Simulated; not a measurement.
# C2Rb2PdCl, a composed functional: a self-consistent calculation at fixed positions

Program: an electronic-structure code (development build), plane waves with its own PAW datasets. The cell is a crystal's, with a point defect. It was generated, and needn't be a real material.

## Input

Lengths are in Å, energies in eV and positions fractional. Keys for the starting density, mixing and convergence are left out.

```yaml
crystal:
  lattice:
    - [2.817827, 5.194647, 0.120541]
    - [-2.78931, 5.178183, 0.207166]
    - [-0.085505, 0.186755, 5.728003]
  atoms:
    - { symbol: C, position: [0.988742, 0.016267, 0.388398] }
    - { symbol: C, position: [0.004687, 0.994982, 0.622092] }
    - { symbol: Rb, position: [0.323579, 0.351716, 0.288312] }
    - { symbol: Rb, position: [0.668883, 0.662984, 0.71241] }
    - { symbol: Pd, position: [0.004641, 0.99771, 0.995539] }
    - { symbol: Cl, position: [0.862749, 0.285211, 0.252598] }
kpoints:
  mp_grid: { grid: [4, 4, 3], shift: [0.0, 0.0, 0.0] }
magnetization:
  spin_polarized: false
scf:
  occupations: { method: fermi_dirac }
  lower_state_search: "off"
hamiltonian:
  pseudopotentials: { kind: paw }
  xc: { exchange: slater, correlation: lda }
total_charge: 1
basis:
  ecutwfc: 420
```

## Result

- Free energy: -14717.6568 eV per cell, -2452.9428 eV per atom (its zero depends on the PAW datasets)
- Energy extrapolated to zero smearing: -14717.6562 eV per cell
- Valence electrons: 50
- k-points at the start of the run: 26
- Spin: not polarised

Electrons near each atom are the smooth valence density's integral over a sphere (radii in Å: C 1.06, Rb 1.40, Pd 1.40, Cl 1.28). The spheres may overlap, only waves up to 11 Å⁻¹ are summed, and the values aren't ionic charges.

| Atom | Electrons |
|---|---|
| C 1 | 4.68 |
| C 2 | 3.90 |
| Rb 3 | 7.43 |
| Rb 4 | 7.40 |
| Pd 5 | 17.44 |
| Cl 6 | 7.04 |

Long-wave Fourier components of the smooth valence density, as its integral over the cell times exp(-iG·r), in electrons:

| h k l | d, Å | Re | Im |
|---|---|---|---|
| 0 0 1 | 5.717 | 7.38 | -4.96 |
| 1 1 0 | 5.178 | 19.2 | -4.48 |
| 1 0 0 | 4.944 | 19.2 | 3.53 |
| 0 1 0 | 4.915 | 13.4 | -4.75 |
| 1 1 1 | 3.967 | 16.5 | -2.51 |
| 0 1 1 | 3.837 | -2.44 | 2.29 |
| 1 0 1 | 3.747 | 4.86 | -2.97 |
| 1 0 -1 | 3.733 | 16.0 | 2.00 |
| 1 1 -1 | 3.721 | 4.94 | 2.10 |
| 0 1 -1 | 3.626 | 23.2 | -1.65 |
| 2 1 0 | 2.949 | 27.2 | -0.69 |
| 1 2 0 | 2.930 | 20.7 | -2.07 |
| 0 0 2 | 2.859 | 1.45 | 0.89 |
| 1 -1 0 | 2.803 | 19.8 | 1.71 |

This state isn't known to be the ground state.
